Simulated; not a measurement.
# Sn2Lu2Au2, PBEsol: a self-consistent calculation at fixed positions

Program: an electronic-structure code (development build), plane waves with its own PAW datasets. The cell is strained, with displaced atoms. It was generated, and needn't be a real material.

## Input

Lengths are in Å, energies in eV and positions fractional. Keys for the starting density, mixing and convergence are left out.

```yaml
crystal:
  lattice:
    - [-3.1109, -0.067369, 3.206318]
    - [3.316089, -0.01714, 3.411507]
    - [0.050229, 6.413582, -0.084509]
  atoms:
    - { symbol: Sn, position: [0.046933, 0.041991, 0.984666] }
    - { symbol: Sn, position: [0.493173, 0.520686, 0.512835] }
    - { symbol: Lu, position: [0.979988, 0.988732, 0.4877] }
    - { symbol: Lu, position: [0.512272, 0.532248, 0.004892] }
    - { symbol: Au, position: [0.988323, 0.476023, 0.254936] }
    - { symbol: Au, position: [0.479389, 0.016953, 0.728411] }
kpoints:
  mp_grid: { grid: [4, 4, 3], shift: [0.0, 0.5, 0.5] }
magnetization:
  spin_polarized: false
scf:
  occupations: { method: cold, width: 0.1252 }
  lower_state_search: "off"
hamiltonian:
  pseudopotentials: { kind: paw }
  xc: pbesol
basis:
  ecutwfc: 420
```

## Result

- Free energy: -67140.8416 eV per cell, -11190.1403 eV per atom (its zero depends on the PAW datasets)
- Energy extrapolated to zero smearing: -67140.8405 eV per cell
- Valence electrons: 116
- k-points at the start of the run: 24
- Spin: not polarised

Electrons near each atom are the smooth valence density's integral over a sphere (radii in Å: Sn 1.40, Lu 1.40, Au 1.40). The spheres may overlap, only waves up to 11 Å⁻¹ are summed, and the values aren't ionic charges.

| Atom | Electrons |
|---|---|
| Sn 1 | 12.44 |
| Sn 2 | 12.44 |
| Lu 3 | 23.04 |
| Lu 4 | 22.96 |
| Au 5 | 18.15 |
| Au 6 | 18.19 |

Long-wave Fourier components of the smooth valence density, as the integral over the cell of the density times exp(-iG·r), in electrons:

| h k l | d, Å | Re | Im |
|---|---|---|---|
| 0 0 1 | 6.411 | -2.79 | -0.44 |
| 0 1 0 | 4.755 | 0.19 | 0.29 |
| 1 0 0 | 4.464 | -0.42 | -0.23 |
| 0 1 -1 | 3.832 | -20.4 | -27.8 |
| 0 1 1 | 3.807 | -20.9 | 25.7 |
| 1 0 -1 | 3.716 | -21.2 | 24.9 |
| 1 0 1 | 3.613 | -14.5 | -30.5 |
| 1 1 0 | 3.303 | 26.5 | -10.0 |
| 1 -1 0 | 3.208 | 28.2 | 2.45 |
| 0 0 2 | 3.206 | 28.1 | -0.68 |
| 1 1 -1 | 2.969 | 2.15 | -10.8 |
| 1 1 1 | 2.905 | -1.28 | -12.0 |
| 1 -1 -1 | 2.889 | -1.64 | -0.05 |
| 1 -1 1 | 2.850 | 5.28 | -0.14 |

This state isn't known to be the ground state.
